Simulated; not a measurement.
# Pt4Hg2Se6, r2SCAN: a self-consistent calculation at fixed positions

Program: an electronic-structure code (development build), plane waves with its own PAW datasets. The cell is a known structure type with other elements put in, at an estimated volume, with no exact symmetry. It was generated, and needn't be a real material. It carries a charge of +2 e.

## Input

Lengths are in Å, energies in eV and positions fractional. Keys for the starting density, mixing and convergence are left out.

```yaml
crystal:
  lattice:
    - [7.24086004, -0.16317835, -0.00557327]
    - [-0.16317835, 7.17769231, 0.10160948]
    - [-0.00401691, 0.07323025, 5.17683649]
  atoms:
    - { symbol: Pt, position: [0.010128, 0.006211, 0.008611] }
    - { symbol: Pt, position: [0.479317, 0.998935, 0.968196] }
    - { symbol: Pt, position: [0.993583, 0.509742, 0.008688] }
    - { symbol: Pt, position: [0.517869, 0.516286, 0.010018] }
    - { symbol: Hg, position: [0.333319, 0.636752, 0.395072] }
    - { symbol: Hg, position: [0.691443, 0.347238, 0.620427] }
    - { symbol: Se, position: [0.831491, 0.194401, 0.245722] }
    - { symbol: Se, position: [0.815195, 0.656065, 0.234912] }
    - { symbol: Se, position: [0.361736, 0.199148, 0.24439] }
    - { symbol: Se, position: [0.17296, 0.809433, 0.787944] }
    - { symbol: Se, position: [0.658858, 0.836344, 0.729152] }
    - { symbol: Se, position: [0.18325, 0.346117, 0.708363] }
kpoints:
  mp_grid: { grid: [3, 3, 4], shift: [0.0, 0.0, 0.0] }
magnetization:
  spin_polarized: false
scf:
  occupations: { method: cold, width: 0.2842 }
  lower_state_search: "off"
hamiltonian:
  pseudopotentials: { kind: paw }
  xc: r2scan
total_charge: 2
basis:
  ecutwfc: 500
```

## Result

- Free energy: -110690.6904 eV per cell, -9224.2242 eV per atom (its zero depends on the PAW datasets)
- Energy extrapolated to zero smearing: -110690.7026 eV per cell
- Valence electrons: 206
- k-points at the start of the run: 19
- Spin: not polarised

Electrons near each atom are the smooth valence density's integral over a sphere (radii in Å: Pt 1.40, Hg 1.40, Se 1.40). The spheres may overlap, only waves up to 11 Å⁻¹ are summed, and the values aren't ionic charges.

| Atom | Electrons |
|---|---|
| Pt 1 | 16.99 |
| Pt 2 | 17.09 |
| Pt 3 | 17.20 |
| Pt 4 | 16.74 |
| Hg 5 | 18.51 |
| Hg 6 | 18.50 |
| Se 7 | 15.05 |
| Se 8 | 15.32 |
| Se 9 | 14.96 |
| Se 10 | 15.11 |
| Se 11 | 15.04 |
| Se 12 | 14.81 |

Long-wave Fourier components of the smooth valence density, as the integral over the cell of the density times exp(-iG·r), in electrons:

| h k l | d, Å | Re | Im |
|---|---|---|---|
| 1 0 0 | 7.235 | -7.02 | 1.53 |
| 0 1 0 | 7.170 | -16.1 | -0.41 |
| 1 -1 0 | 5.212 | -4.81 | -1.09 |
| 0 0 1 | 5.175 | 34.1 | 0.75 |
| 1 1 0 | 4.981 | 6.04 | -3.24 |
| 0 1 1 | 4.254 | 6.03 | 12.7 |
| 1 0 -1 | 4.210 | 4.75 | 1.16 |
| 1 0 1 | 4.208 | 18.9 | -1.88 |
| 0 1 -1 | 4.141 | 25.7 | -0.30 |
| 1 -1 -1 | 3.712 | 12.7 | -5.58 |
| 1 -1 1 | 3.635 | -0.03 | -19.6 |
| 1 1 1 | 3.624 | -13.4 | -8.32 |
| 2 0 0 | 3.618 | -4.50 | 3.74 |
| 0 2 0 | 3.585 | 0.77 | -1.55 |

This state isn't known to be the ground state.
